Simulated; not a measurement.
# Be2Li2P2, BLYP: a self-consistent calculation at fixed positions

Program: an electronic-structure code (development build), plane waves with its own PAW datasets. The cell matches entry 9008325 of the Crystallography Open Database, at 0.973 times its volume per atom.

## Input

Lengths are in Å, energies in eV and positions fractional. Keys for the starting density, mixing and convergence are left out.

```yaml
crystal:
  lattice:
    - [3.584224, 0.0, 0.0]
    - [0.0, 3.584224, 0.0]
    - [0.0, 0.0, 5.97734]
  atoms:
    - { symbol: Be, position: [0.0, 0.0, 0.0] }
    - { symbol: Be, position: [0.5, 0.5, 0.0] }
    - { symbol: Li, position: [0.5, 0.0, 0.659] }
    - { symbol: Li, position: [0.0, 0.5, 0.341] }
    - { symbol: P, position: [0.5, 0.0, 0.219] }
    - { symbol: P, position: [0.0, 0.5, 0.781] }
kpoints:
  mp_grid: { grid: [5, 5, 3], shift: [0.5, 0.5, 0.0] }
magnetization:
  spin_polarized: false
scf:
  occupations: { method: gaussian, width: 0.1254 }
  lower_state_search: "off"
hamiltonian:
  pseudopotentials: { kind: paw }
  xc: blyp
basis:
  ecutwfc: 420
```

## Result

- Free energy: -2119.0803 eV per cell, -353.1800 eV per atom (its zero depends on the PAW datasets)
- Energy extrapolated to zero smearing: -2119.0803 eV per cell
- Valence electrons: 20
- k-points at the start of the run: 12
- Spin: not polarised

Electrons near each atom are the smooth valence density's integral over a sphere (radii in Å: Be 1.31, Li 1.40, P 1.39). The spheres may overlap, only waves up to 11 Å⁻¹ are summed, and the values aren't ionic charges.

| Atom | Electrons |
|---|---|
| Be 1 | 2.28 |
| Be 2 | 2.28 |
| Li 3 | 2.79 |
| Li 4 | 2.79 |
| P 5 | 4.84 |
| P 6 | 4.84 |

Long-wave Fourier components of the smooth valence density, as its integral over the cell times exp(-iG·r), in electrons:

| h k l | d, Å | Re | Im |
|---|---|---|---|
| 0 0 1 | 5.977 | 1.73 | 0.00 |
| 0 1 1 | 3.074 | 0.00 | -0.78 |
| 0 1 -1 | 3.074 | 0.00 | 0.78 |
| 1 0 1 | 3.074 | 0.00 | 0.78 |
| 1 0 -1 | 3.074 | 0.00 | -0.78 |
| 0 0 2 | 2.989 | -3.84 | 0.00 |
| 1 1 0 | 2.534 | -5.07 | 0.00 |
| 1 -1 0 | 2.534 | -5.07 | 0.00 |
| 1 1 1 | 2.333 | 1.91 | 0.00 |
| 1 1 -1 | 2.333 | 1.91 | 0.00 |
| 1 -1 1 | 2.333 | 1.91 | 0.00 |
| 1 -1 -1 | 2.333 | 1.91 | 0.00 |
| 0 1 2 | 2.295 | 0.00 | -3.58 |
| 0 1 -2 | 2.295 | 0.00 | 3.58 |

This state isn't known to be the ground state.
